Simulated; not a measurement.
# Na4HgP2W4Hf2, a composed functional: a self-consistent calculation at fixed positions

Program: an electronic-structure code (development build), plane waves with its own PAW datasets. The cell is a stack of two films. It was generated, and needn't be a real material.

## Input

Lengths are in Å, energies in eV and positions fractional. Keys for the starting density, mixing and convergence are left out.

```yaml
crystal:
  lattice:
    - [5.070751, -0.101699, -0.075202]
    - [-2.4473, -4.327303, 0.070468]
    - [-0.187575, -0.094663, 12.802598]
  atoms:
    - { symbol: Na, position: [0.098525, 0.178193, 0.072031] }
    - { symbol: Na, position: [0.769455, 0.518659, 0.534846] }
    - { symbol: Hg, position: [0.448972, 0.866409, 0.307316] }
    - { symbol: P, position: [0.438693, 0.854215, 0.474638] }
    - { symbol: P, position: [0.448064, 0.867261, 0.132292] }
    - { symbol: Na, position: [0.110423, 0.189336, 0.431213] }
    - { symbol: Na, position: [0.77728, 0.535205, 0.178989] }
    - { symbol: W, position: [0.584371, 0.810184, 0.676711] }
    - { symbol: W, position: [0.09187, 0.82959, 0.683888] }
    - { symbol: W, position: [0.07705, 0.331313, 0.685948] }
    - { symbol: W, position: [0.92616, 0.989504, 0.864658] }
    - { symbol: Hf, position: [0.599621, 0.323271, 0.821434] }
    - { symbol: Hf, position: [0.255378, 0.649699, 0.916501] }
kpoints:
  mp_grid: { grid: [4, 4, 2], shift: [0.0, 0.0, 0.5] }
magnetization:
  spin_polarized: false
scf:
  occupations: { method: fermi_dirac }
  lower_state_search: "off"
hamiltonian:
  pseudopotentials: { kind: paw }
  xc: { exchange: r2scan, correlation: pbe }
basis:
  ecutwfc: 500
```

## Result

- Free energy: -94334.7942 eV per cell, -7256.5226 eV per atom (its zero depends on the PAW datasets)
- Energy extrapolated to zero smearing: -94334.6481 eV per cell
- Valence electrons: 174
- k-points at the start of the run: 16
- Spin: not polarised

Electrons near each atom are the smooth valence density's integral over a sphere (radii in Å: Na 1.40, Hg 1.40, P 1.39, W 1.40, Hf 1.40). The spheres may overlap, only waves up to 11 Å⁻¹ are summed, and the values aren't ionic charges.

| Atom | Electrons |
|---|---|
| Na 1 | 8.38 |
| Na 2 | 8.57 |
| Hg 3 | 19.01 |
| P 4 | 4.85 |
| P 5 | 4.65 |
| Na 6 | 8.27 |
| Na 7 | 8.24 |
| W 8 | 12.77 |
| W 9 | 12.93 |
| W 10 | 12.87 |
| W 11 | 12.47 |
| Hf 12 | 23.93 |
| Hf 13 | 23.85 |

Long-wave Fourier components of the smooth valence density, as its integral over the cell times exp(-iG·r), in electrons:

| h k l | d, Å | Re | Im |
|---|---|---|---|
| 0 0 1 | 12.797 | 11.9 | 46.5 |
| 0 0 2 | 6.399 | -25.4 | 22.3 |
| 1 0 0 | 4.463 | -6.83 | -10.8 |
| 0 1 0 | 4.375 | -2.09 | 13.7 |
| 1 -1 0 | 4.309 | -15.7 | 9.10 |
| 0 0 3 | 4.266 | -5.44 | 8.74 |
| 1 0 -1 | 4.239 | 4.52 | -19.2 |
| 1 0 1 | 4.191 | -2.71 | 0.30 |
| 0 1 1 | 4.160 | -1.30 | -15.2 |
| 1 -1 -1 | 4.126 | -11.0 | -3.68 |
| 0 1 -1 | 4.120 | -17.1 | 10.8 |
| 1 -1 1 | 4.043 | 2.56 | 6.14 |
| 1 0 -2 | 3.693 | 5.74 | 4.32 |
| 0 1 2 | 3.638 | -5.59 | 1.35 |

This state isn't known to be the ground state.
